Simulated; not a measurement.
# CH3, PBE0: a self-consistent calculation at fixed positions

Program: an electronic-structure code (development build), plane waves with its own PAW datasets. The system is an isolated atom, molecule or cluster in a periodic box.

## Input

Lengths are in Å, energies in eV and positions fractional. Keys for the starting density, mixing and convergence are left out.

```yaml
crystal:
  lattice:
    - [9.578163, 0.0, 0.0]
    - [0.0, 8.755476, 0.0]
    - [0.0, 0.0, 9.727062]
  atoms:
    - { symbol: C, position: [0.51728552, 0.528565213, 0.51825042], spin: 1.0 }
    - { symbol: H, position: [0.420168329, 0.548236126, 0.56181796] }
    - { symbol: H, position: [0.579831671, 0.451763874, 0.575350073] }
    - { symbol: H, position: [0.498010106, 0.484735338, 0.424649927] }
kpoints:
  mp_grid: { grid: [1, 1, 1], shift: [0, 0, 0] }
magnetization:
  spin_polarized: true
scf:
  occupations: { method: fermi_dirac, width: 0.097 }
hamiltonian:
  pseudopotentials: { kind: paw }
  xc: pbe0
basis:
  ecutwfc: 420
```

## Result

- Free energy: -297.0809 eV per cell, -74.2702 eV per atom (its zero depends on the PAW datasets)
- Valence electrons: 7
- k-points at the start of the run: 1
- Spin: collinear
- Total spin moment of the cell: about 1.0 μB

Electrons near each atom are the smooth valence density's integral over a sphere (radii in Å: C 1.06, H 0.66). The spheres may overlap, only waves up to 11 Å⁻¹ are summed, and the values aren't ionic charges. The spin moments are the program's own, from other spheres that don't overlap.

| Atom | Electrons | Spin moment, μB |
|---|---|---|
| C 1 | 4.38 | 0.15 |
| H 2 | 0.94 | 0.00 |
| H 3 | 0.91 | 0.00 |
| H 4 | 0.99 | 0.00 |

Long-wave Fourier components of the smooth valence density, as its integral over the cell times exp(-iG·r), in electrons:

| h k l | d, Å | Re | Im |
|---|---|---|---|
| 0 0 1 | 9.727 | -6.37 | 0.79 |
| 1 0 0 | 9.578 | -6.41 | 0.43 |
| 0 1 0 | 8.755 | -6.43 | 0.64 |
| 1 0 1 | 6.825 | 5.77 | -1.06 |
| 1 0 -1 | 6.825 | 5.93 | 0.28 |
| 0 1 1 | 6.508 | 5.77 | -1.32 |
| 0 1 -1 | 6.508 | 5.96 | 0.10 |
| 1 1 0 | 6.462 | 6.05 | -0.99 |
| 1 -1 0 | 6.462 | 5.75 | 0.20 |
| 1 1 1 | 5.383 | -5.36 | 1.60 |
| 1 1 -1 | 5.383 | -5.69 | 0.24 |
| 1 -1 1 | 5.383 | -5.27 | 0.31 |
| 1 -1 -1 | 5.383 | -5.24 | -0.73 |
| 0 0 2 | 4.864 | 4.80 | -1.32 |

This state isn't known to be the ground state.
